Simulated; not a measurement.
# CrCl2O2H4, r2SCAN: a self-consistent calculation at fixed positions

Program: an electronic-structure code (development build), plane waves with its own PAW datasets. The cell is a known structure type with other elements put in, at an estimated volume. It was generated, and needn't be a real material.

## Input

Lengths are in Å, energies in eV and positions fractional. Keys for the starting density, mixing and convergence are left out.

```yaml
crystal:
  lattice:
    - [3.63459327, 4.27094263, 0.0]
    - [3.63459327, -4.27094263, 0.0]
    - [0.47011145, 0.0, -3.53269981]
  atoms:
    - { symbol: Cr, position: [0.0, 0.0, 0.0] }
    - { symbol: Cl, position: [0.2373, 0.2373, 0.4418] }
    - { symbol: Cl, position: [0.7627, 0.7627, 0.5582] }
    - { symbol: O, position: [0.2378, 0.7622, 0.0] }
    - { symbol: O, position: [0.7622, 0.2378, 0.0] }
    - { symbol: H, position: [0.376155, 0.759709, 0.818848] }
    - { symbol: H, position: [0.240291, 0.623845, 0.181152] }
    - { symbol: H, position: [0.623845, 0.240291, 0.181152] }
    - { symbol: H, position: [0.759709, 0.376155, 0.818848] }
kpoints:
  mp_grid: { grid: [3, 3, 5], shift: [0.0, 0.0, 0.0] }
magnetization:
  spin_polarized: false
scf:
  occupations: { method: fermi_dirac, width: 0.0268 }
  lower_state_search: "off"
hamiltonian:
  pseudopotentials: { kind: paw }
  xc: r2scan
basis:
  ecutwfc: 500
```

## Result

- Free energy: -6753.3651 eV per cell, -750.3739 eV per atom (its zero depends on the PAW datasets)
- Energy extrapolated to zero smearing: -6753.3512 eV per cell
- Valence electrons: 44
- k-points at the start of the run: 16
- Spin: not polarised

Electrons near each atom are the smooth valence density's integral over a sphere (radii in Å: Cr 1.40, Cl 1.28, O 0.95, H 0.66). The spheres may overlap, only waves up to 11 Å⁻¹ are summed, and the values aren't ionic charges.

| Atom | Electrons |
|---|---|
| Cr 1 | 13.30 |
| Cl 2 | 6.27 |
| Cl 3 | 6.27 |
| O 4 | 6.05 |
| O 5 | 6.05 |
| H 6 | 1.04 |
| H 7 | 1.04 |
| H 8 | 1.04 |
| H 9 | 1.04 |

Long-wave Fourier components of the smooth valence density, as the integral over the cell of the density times exp(-iG·r), in electrons:

| h k l | d, Å | Re | Im |
|---|---|---|---|
| 0 1 0 | 5.508 | 12.9 | 0.00 |
| 1 0 0 | 5.508 | 12.9 | 0.00 |
| 1 -1 0 | 4.271 | 8.77 | 0.00 |
| 1 1 0 | 3.603 | 13.1 | 0.00 |
| 0 0 1 | 3.533 | 13.0 | 0.00 |
| 0 1 1 | 3.120 | 6.52 | 0.00 |
| 1 0 1 | 3.120 | 6.52 | 0.00 |
| 0 1 -1 | 2.846 | 11.5 | 0.00 |
| 1 0 -1 | 2.846 | 11.5 | 0.00 |
| 0 2 0 | 2.754 | -6.53 | 0.00 |
| 2 0 0 | 2.754 | -6.53 | 0.00 |
| 1 -1 1 | 2.722 | -5.87 | 0.00 |
| 1 -1 -1 | 2.722 | -5.87 | 0.00 |
| 1 1 1 | 2.707 | 23.9 | 0.00 |

This state isn't known to be the ground state. Spin polarisation was switched off, and a magnetic state may lie much lower.
